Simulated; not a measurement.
# Lu5N5, r2SCAN: a self-consistent calculation at fixed positions

Program: an electronic-structure code (development build), plane waves with its own PAW datasets. The cell is a slab in vacuum. It was generated, and needn't be a real material.

## Input

Lengths are in Å, energies in eV and positions fractional. Keys for the starting density, mixing and convergence are left out.

```yaml
crystal:
  lattice:
    - [3.282208, 0.0, 0.0]
    - [1.60397, -2.86081, 0.0]
    - [0.0, 0.0, 28.63797806]
  atoms:
    - { symbol: Lu, position: [0.109834, 0.091528, 0.29680866] }
    - { symbol: Lu, position: [0.421818, 0.437315, 0.37934187] }
    - { symbol: Lu, position: [0.729817, 0.750287, 0.47384049] }
    - { symbol: Lu, position: [0.126218, 0.081772, 0.55998517] }
    - { symbol: Lu, position: [0.443403, 0.401267, 0.65644301] }
    - { symbol: "N", position: [0.77611, 0.689625, 0.33632141] }
    - { symbol: "N", position: [0.072456, 0.107444, 0.43037639] }
    - { symbol: "N", position: [0.438019, 0.38624, 0.521358] }
    - { symbol: "N", position: [0.811408, 0.769381, 0.60865224] }
    - { symbol: "N", position: [0.078954, 0.101214, 0.70319134] }
kpoints:
  mp_grid: { grid: [6, 6, 1], shift: [0.0, 0.5, 0.0] }
magnetization:
  spin_polarized: false
scf:
  occupations: { method: cold, width: 0.0183 }
  lower_state_search: "off"
hamiltonian:
  pseudopotentials: { kind: paw }
  xc: r2scan
efield:
  axis: 3
  dipole_correction: true
basis:
  ecutwfc: 500
```

## Result

- Free energy: -75654.2632 eV per cell, -7565.4263 eV per atom (its zero depends on the PAW datasets)
- Energy extrapolated to zero smearing: -75654.2631 eV per cell
- Valence electrons: 150
- k-points at the start of the run: 18
- Spin: not polarised

Electrons near each atom are the smooth valence density's integral over a sphere (radii in Å: Lu 1.40, N 1.02). The spheres may overlap, only waves up to 11 Å⁻¹ are summed, and the values aren't ionic charges.

| Atom | Electrons |
|---|---|
| Lu 1 | 23.32 |
| Lu 2 | 23.39 |
| Lu 3 | 23.37 |
| Lu 4 | 23.47 |
| Lu 5 | 23.18 |
| N 6 | 5.16 |
| N 7 | 4.99 |
| N 8 | 5.12 |
| N 9 | 4.95 |
| N 10 | 4.50 |

Long-wave Fourier components of the smooth valence density, as its integral over the cell times exp(-iG·r), in electrons:

| h k l | d, Å | Re | Im |
|---|---|---|---|
| 0 0 1 | 28.638 | -104 | -12.9 |
| 0 0 2 | 14.319 | 15.1 | 5.89 |
| 0 0 3 | 9.546 | 31.1 | 9.89 |
| 0 0 4 | 7.160 | -12.5 | -10.6 |
| 0 0 5 | 5.728 | -19.8 | -2.99 |
| 0 0 6 | 4.773 | 20.2 | 6.99 |
| 0 0 7 | 4.091 | 1.71 | 7.08 |
| 0 0 8 | 3.580 | -12.3 | -16.1 |
| 0 0 9 | 3.182 | 6.50 | -3.86 |
| 0 0 10 | 2.864 | -5.76 | 41.2 |
| 1 0 0 | 2.863 | -3.41 | -17.5 |
| 0 1 0 | 2.861 | 1.37 | -16.6 |
| 1 0 1 | 2.849 | 3.32 | -3.45 |
| 1 0 -1 | 2.849 | 6.86 | 14.8 |

This state isn't known to be the ground state.
